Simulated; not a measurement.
# Y2Ge2Al2, a composed functional: a self-consistent calculation at fixed positions

Program: an electronic-structure code (development build), plane waves with its own PAW datasets. The cell is strained, with displaced atoms. It was generated, and needn't be a real material.

## Input

Lengths are in Å, energies in eV and positions fractional. Keys for the starting density, mixing and convergence are left out.

```yaml
crystal:
  lattice:
    - [4.129837, 0.023254, 0.045124]
    - [2.03495, -5.288878, 0.04375]
    - [-0.064221, 0.023398, -5.947817]
  atoms:
    - { symbol: "Y", position: [0.217194, 0.452813, 0.75374] }
    - { symbol: "Y", position: [0.66903, 0.611433, 0.232283] }
    - { symbol: Ge, position: [0.573796, 0.782203, 0.748802] }
    - { symbol: Ge, position: [0.351505, 0.179984, 0.231524] }
    - { symbol: Al, position: [0.000853, 0.046248, 0.963579] }
    - { symbol: Al, position: [0.042965, 0.956791, 0.480713] }
kpoints:
  mp_grid: { grid: [5, 4, 3], shift: [0.0, 0.0, 0.5] }
magnetization:
  spin_polarized: false
scf:
  occupations: { method: methfessel_paxton, width: 0.012 }
  lower_state_search: "off"
hamiltonian:
  pseudopotentials: { kind: paw }
  xc: { exchange: { pbe: 0.51, rpbe: 0.49 }, correlation: pbe }
basis:
  ecutwfc: 420
```

## Result

- Free energy: -17380.1291 eV per cell, -2896.6882 eV per atom (its zero depends on the PAW datasets)
- Energy extrapolated to zero smearing: -17380.1291 eV per cell
- Valence electrons: 56
- k-points at the start of the run: 31
- Spin: not polarised

Electrons near each atom are the smooth valence density's integral over a sphere (radii in Å: Y 1.40, Ge 1.40, Al 1.40). The spheres may overlap, only waves up to 11 Å⁻¹ are summed, and the values aren't ionic charges.

| Atom | Electrons |
|---|---|
| Y 1 | 8.96 |
| Y 2 | 8.88 |
| Ge 3 | 13.15 |
| Ge 4 | 13.06 |
| Al 5 | 2.08 |
| Al 6 | 2.05 |

Long-wave Fourier components of the smooth valence density, as its integral over the cell times exp(-iG·r), in electrons:

| h k l | d, Å | Re | Im |
|---|---|---|---|
| 0 0 1 | 5.947 | 2.51 | 0.35 |
| 0 1 0 | 5.300 | -3.24 | 3.84 |
| 0 1 -1 | 3.973 | 14.1 | 2.30 |
| 0 1 1 | 3.941 | -14.6 | -5.19 |
| 1 0 0 | 3.862 | -16.1 | -4.95 |
| 1 1 0 | 3.833 | -19.9 | -7.53 |
| 1 0 -1 | 3.265 | 1.27 | -1.33 |
| 1 1 -1 | 3.256 | -0.82 | -2.49 |
| 1 0 1 | 3.214 | -3.15 | 0.55 |
| 1 1 1 | 3.188 | -1.71 | 1.62 |
| 0 0 2 | 2.973 | -28.4 | -2.91 |
| 1 -1 0 | 2.700 | 11.7 | 3.64 |
| 1 2 0 | 2.670 | 10.7 | 1.46 |
| 0 2 0 | 2.650 | -9.24 | -5.29 |

This state isn't known to be the ground state.
